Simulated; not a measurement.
# K2Pd2S2, BLYP: a self-consistent calculation at fixed positions

Program: an electronic-structure code (development build), plane waves with its own PAW datasets. The cell is a known structure type with other elements put in, then strained and with its atoms displaced. It was generated, and needn't be a real material.

## Input

Lengths are in Å, energies in eV and positions fractional. Keys for the starting density, mixing and convergence are left out.

```yaml
crystal:
  lattice:
    - [2.98967, 3.764315, -0.009964]
    - [3.018865, -3.78776, -0.001247]
    - [0.011596, 0.00724, -6.270973]
  atoms:
    - { symbol: K, position: [0.385417, 0.676147, 0.731289] }
    - { symbol: K, position: [0.629672, 0.383588, 0.265045] }
    - { symbol: Pd, position: [0.004972, 0.004219, 0.009681] }
    - { symbol: Pd, position: [0.005849, 0.971554, 0.507753] }
    - { symbol: S, position: [0.78014, 0.183472, 0.763634] }
    - { symbol: S, position: [0.22669, 0.759068, 0.278747] }
kpoints:
  mp_grid: { grid: [4, 4, 3], shift: [0.0, 0.0, 0.0] }
magnetization:
  spin_polarized: false
scf:
  occupations: { method: tetrahedron }
  lower_state_search: "off"
hamiltonian:
  pseudopotentials: { kind: paw }
  xc: blyp
total_charge: -1
basis:
  ecutwfc: 420
```

## Result

- Free energy: -18870.7155 eV per cell, -3145.1192 eV per atom (its zero depends on the PAW datasets)
- Valence electrons: 67
- k-points at the start of the run: 26
- Spin: not polarised

Electrons near each atom are the smooth valence density's integral over a sphere (radii in Å: K 1.40, Pd 1.40, S 1.32). The spheres may overlap, only waves up to 11 Å⁻¹ are summed, and the values aren't ionic charges.

| Atom | Electrons |
|---|---|
| K 1 | 7.98 |
| K 2 | 7.93 |
| Pd 3 | 17.46 |
| Pd 4 | 17.57 |
| S 5 | 5.66 |
| S 6 | 5.61 |

Long-wave Fourier components of the smooth valence density, as its integral over the cell times exp(-iG·r), in electrons:

| h k l | d, Å | Re | Im |
|---|---|---|---|
| 0 0 1 | 6.271 | -2.10 | -0.15 |
| 0 1 0 | 4.720 | 23.7 | 4.20 |
| 1 0 0 | 4.684 | 21.6 | -0.59 |
| 1 -1 0 | 3.776 | 18.7 | -1.77 |
| 0 1 1 | 3.774 | -1.51 | -1.10 |
| 0 1 -1 | 3.768 | 3.60 | -6.86 |
| 1 0 1 | 3.761 | 2.04 | 0.70 |
| 1 0 -1 | 3.745 | -0.29 | 1.47 |
| 1 -1 1 | 3.238 | -11.8 | 1.51 |
| 1 -1 -1 | 3.232 | 13.3 | 3.95 |
| 0 0 2 | 3.135 | 8.14 | -1.33 |
| 1 1 0 | 3.004 | 37.9 | -0.49 |
| 1 1 1 | 2.713 | -0.15 | -2.35 |
| 1 1 -1 | 2.705 | -1.97 | -1.38 |

This state isn't known to be the ground state.
